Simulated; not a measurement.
# RuNaO2, r2SCAN with spin-orbit coupling: a self-consistent calculation at fixed positions

Program: an electronic-structure code (development build), plane waves with its own PAW datasets. The cell is strained, with displaced atoms. It was generated, and needn't be a real material.

## Input

Lengths are in Å, energies in eV and positions fractional. Keys for the starting density, mixing and convergence are left out.

```yaml
crystal:
  lattice:
    - [1.563747, 2.587296, -0.034777]
    - [-1.469981, 2.533161, 0.013706]
    - [-0.119562, -1.728973, 5.378684]
  atoms:
    - { symbol: Ru, position: [0.49616, 0.50605, 0.524516], spin: 2, spin_axis: [-0.02116, -0.30596, 0.95181] }
    - { symbol: Na, position: [0.927963, 0.984735, 0.984682] }
    - { symbol: O, position: [0.274139, 0.24247, 0.68745] }
    - { symbol: O, position: [0.718213, 0.757296, 0.30324] }
kpoints:
  mp_grid: { grid: [7, 7, 4], shift: [0.0, 0.5, 0.5] }
magnetization:
  noncollinear: true
  spin_orbit: true
scf:
  occupations: { method: gaussian, width: 0.1231 }
hamiltonian:
  pseudopotentials: { kind: paw_fr }
  xc: r2scan
basis:
  ecutwfc: 500
```

## Result

- Free energy: -8508.5642 eV per cell, -2127.1410 eV per atom (its zero depends on the PAW datasets)
- Energy extrapolated to zero smearing: -8508.5617 eV per cell
- Valence electrons: 37
- k-points at the start of the run: 196
- Spin: spinor wavefunctions
- Total spin moment of the cell: about (0.0, -0.3, 0.9) μB

Electrons near each atom are the smooth valence density's integral over a sphere (radii in Å: Ru 1.40, Na 1.40, O 0.95). The spheres may overlap, only waves up to 11 Å⁻¹ are summed, and the values aren't ionic charges. The spin moments are the program's own, under a smooth weight round each atom that overlaps its neighbours', so an atom can show some of a neighbour's spin and they needn't add up to the total.

| Atom | Electrons | Spin moment (x, y, z), μB |
|---|---|---|
| Ru 1 | 16.10 | -0.02, -0.21, 0.65 |
| Na 2 | 8.54 | 0.00, 0.00, 0.01 |
| O 3 | 5.96 | -0.01, -0.08, 0.24 |
| O 4 | 5.74 | 0.00, -0.05, 0.16 |

Long-wave Fourier components of the smooth valence density, as the integral over the cell of the density times exp(-iG·r), in electrons:

| h k l | d, Å | Re | Im |
|---|---|---|---|
| 0 0 1 | 5.370 | -9.24 | 2.64 |
| 0 0 2 | 2.685 | 8.10 | -1.80 |
| 1 0 0 | 2.602 | -4.14 | 2.55 |
| 0 1 0 | 2.545 | -1.63 | 0.92 |
| 1 0 -1 | 2.542 | 6.99 | 3.66 |
| 1 1 -1 | 2.530 | 1.22 | 1.56 |
| 1 1 0 | 2.434 | 5.38 | 2.85 |
| 0 1 -1 | 2.430 | 6.47 | 1.13 |
| 0 1 1 | 2.189 | 18.4 | -0.03 |
| 1 0 1 | 2.182 | 18.0 | 2.43 |
| 1 1 -2 | 2.167 | 16.1 | 3.76 |
| 1 0 -2 | 2.079 | 4.37 | -0.81 |
| 1 1 1 | 1.997 | -0.19 | 4.25 |
| 0 1 -2 | 1.985 | 3.45 | -2.25 |

This state isn't known to be the ground state.
